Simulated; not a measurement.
# Ir4Ge4Se4, a composed functional: a self-consistent calculation at fixed positions

Program: an electronic-structure code (development build), plane waves with its own PAW datasets. The cell is a known structure type with other elements put in, at an estimated volume. It was generated, and needn't be a real material.

## Input

Lengths are in Å, energies in eV and positions fractional. Keys for the starting density, mixing and convergence are left out.

```yaml
crystal:
  lattice:
    - [5.924132, 0.0, 0.0]
    - [0.0, 5.924132, 0.0]
    - [0.0, 0.0, 5.924132]
  atoms:
    - { symbol: Ir, position: [0.0001, 0.0001, 0.0001] }
    - { symbol: Ir, position: [0.4999, 0.9999, 0.5001] }
    - { symbol: Ir, position: [0.5001, 0.4999, 0.9999] }
    - { symbol: Ir, position: [0.9999, 0.5001, 0.4999] }
    - { symbol: Ge, position: [0.6208, 0.6208, 0.6208] }
    - { symbol: Ge, position: [0.8792, 0.3792, 0.1208] }
    - { symbol: Ge, position: [0.1208, 0.8792, 0.3792] }
    - { symbol: Ge, position: [0.3792, 0.1208, 0.8792] }
    - { symbol: Se, position: [0.3789, 0.3789, 0.3789] }
    - { symbol: Se, position: [0.1211, 0.6211, 0.8789] }
    - { symbol: Se, position: [0.8789, 0.1211, 0.6211] }
    - { symbol: Se, position: [0.6211, 0.8789, 0.1211] }
kpoints:
  mp_grid: { grid: [3, 3, 3], shift: [0.5, 0.5, 0.5] }
magnetization:
  spin_polarized: false
scf:
  occupations: { method: cold, width: 0.1828 }
  lower_state_search: "off"
hamiltonian:
  pseudopotentials: { kind: paw }
  xc: { exchange: rpbe, correlation: none }
basis:
  ecutwfc: 420
```

## Result

- Free energy: -86029.1564 eV per cell, -7169.0964 eV per atom (its zero depends on the PAW datasets)
- Energy extrapolated to zero smearing: -86029.1255 eV per cell
- Valence electrons: 188
- k-points at the start of the run: 4
- Spin: not polarised

Electrons near each atom are the smooth valence density's integral over a sphere (radii in Å: Ir 1.40, Ge 1.40, Se 1.40). The spheres may overlap, only waves up to 11 Å⁻¹ are summed, and the values aren't ionic charges.

| Atom | Electrons |
|---|---|
| Ir 1 | 16.34 |
| Ir 2 | 16.34 |
| Ir 3 | 16.34 |
| Ir 4 | 16.34 |
| Ge 5 | 13.21 |
| Ge 6 | 13.21 |
| Ge 7 | 13.21 |
| Ge 8 | 13.21 |
| Se 9 | 15.35 |
| Se 10 | 15.35 |
| Se 11 | 15.35 |
| Se 12 | 15.35 |

Long-wave Fourier components of the smooth valence density, as its integral over the cell times exp(-iG·r), in electrons:

| h k l | d, Å | Re | Im |
|---|---|---|---|
| 0 1 1 | 4.189 | 0.00 | 3.00 |
| 0 1 -1 | 4.189 | 0.00 | 3.00 |
| 1 0 1 | 4.189 | 0.00 | 3.00 |
| 1 0 -1 | 4.189 | 0.00 | -3.00 |
| 1 1 0 | 4.189 | 0.00 | 3.00 |
| 1 -1 0 | 4.189 | 0.00 | 3.00 |
| 1 1 1 | 3.420 | 11.2 | 1.93 |
| 1 1 -1 | 3.420 | 11.2 | -1.93 |
| 1 -1 1 | 3.420 | 11.2 | -1.93 |
| 1 -1 -1 | 3.420 | 11.2 | 1.93 |
| 0 0 2 | 2.962 | 43.6 | 0.00 |
| 0 2 0 | 2.962 | 43.6 | 0.00 |
| 2 0 0 | 2.962 | 43.6 | 0.00 |
| 0 1 2 | 2.649 | 0.00 | -3.06 |

This state isn't known to be the ground state.
